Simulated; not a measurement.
# Se4SnCdAg2, PBE with spin-orbit coupling: a self-consistent calculation at fixed positions

Program: an electronic-structure code (development build), plane waves with its own PAW datasets. The cell is a known structure type with other elements put in, then strained and with its atoms displaced. It was generated, and needn't be a real material.

## Input

Lengths are in Å, energies in eV and positions fractional. Keys for the starting density, mixing and convergence are left out.

```yaml
crystal:
  lattice:
    - [0.077823, 6.043623, 0.199536]
    - [6.030744, 0.077823, -0.166649]
    - [3.217169, 2.865694, -5.778183]
  atoms:
    - { symbol: Se, position: [0.402458, 0.376533, 0.745325] }
    - { symbol: Se, position: [0.62172, 0.162047, 0.218829] }
    - { symbol: Se, position: [0.872987, 0.883124, 0.734411] }
    - { symbol: Se, position: [0.127475, 0.601183, 0.271117] }
    - { symbol: Sn, position: [0.426792, 0.460379, 0.031063] }
    - { symbol: Cd, position: [0.998237, 0.982703, 0.966725] }
    - { symbol: Ag, position: [0.714988, 0.270186, 0.487963] }
    - { symbol: Ag, position: [0.22337, 0.729862, 0.513724] }
kpoints:
  mp_grid: { grid: [3, 4, 3], shift: [0.5, 0.5, 0.0] }
magnetization:
  noncollinear: true
  spin_orbit: true
scf:
  occupations: { method: fermi_dirac }
hamiltonian:
  pseudopotentials: { kind: paw_fr }
  xc: pbe
basis:
  ecutwfc: 420
```

## Result

- Free energy: -51347.1367 eV per cell, -6418.3921 eV per atom (its zero depends on the PAW datasets)
- Energy extrapolated to zero smearing: -51347.1345 eV per cell
- Valence electrons: 136
- k-points at the start of the run: 18
- Spin: spinor wavefunctions, with every site's spin moment under 0.01 μB

Electrons near each atom are the smooth valence density's integral over a sphere (radii in Å: Se 1.40, Sn 1.40, Cd 1.40, Ag 1.40). The spheres may overlap, only waves up to 11 Å⁻¹ are summed, and the values aren't ionic charges.

| Atom | Electrons |
|---|---|
| Se 1 | 15.25 |
| Se 2 | 15.22 |
| Se 3 | 15.12 |
| Se 4 | 15.18 |
| Sn 5 | 12.48 |
| Cd 6 | 18.76 |
| Ag 7 | 18.19 |
| Ag 8 | 18.14 |

Long-wave Fourier components of the smooth valence density, as its integral over the cell times exp(-iG·r), in electrons:

| h k l | d, Å | Re | Im |
|---|---|---|---|
| 0 0 1 | 5.778 | -5.75 | 1.97 |
| 1 0 0 | 5.502 | 4.25 | -3.37 |
| 0 1 1 | 5.470 | 5.79 | 5.10 |
| 0 1 0 | 5.220 | -1.40 | -4.88 |
| 1 0 1 | 5.205 | 3.13 | 2.58 |
| 1 1 1 | 4.324 | -5.91 | 5.55 |
| 1 -1 0 | 4.202 | -3.40 | -7.65 |
| 1 -1 -1 | 3.548 | 47.6 | -43.2 |
| 1 1 0 | 3.474 | 52.0 | 59.8 |
| 1 1 2 | 3.449 | 49.2 | -31.5 |
| 1 0 -1 | 3.351 | 4.46 | -5.27 |
| 0 1 2 | 3.332 | 3.44 | 5.44 |
| 1 -1 1 | 3.266 | 46.3 | 50.5 |
| 0 1 -1 | 3.164 | 15.8 | -11.7 |

This state isn't known to be the ground state.
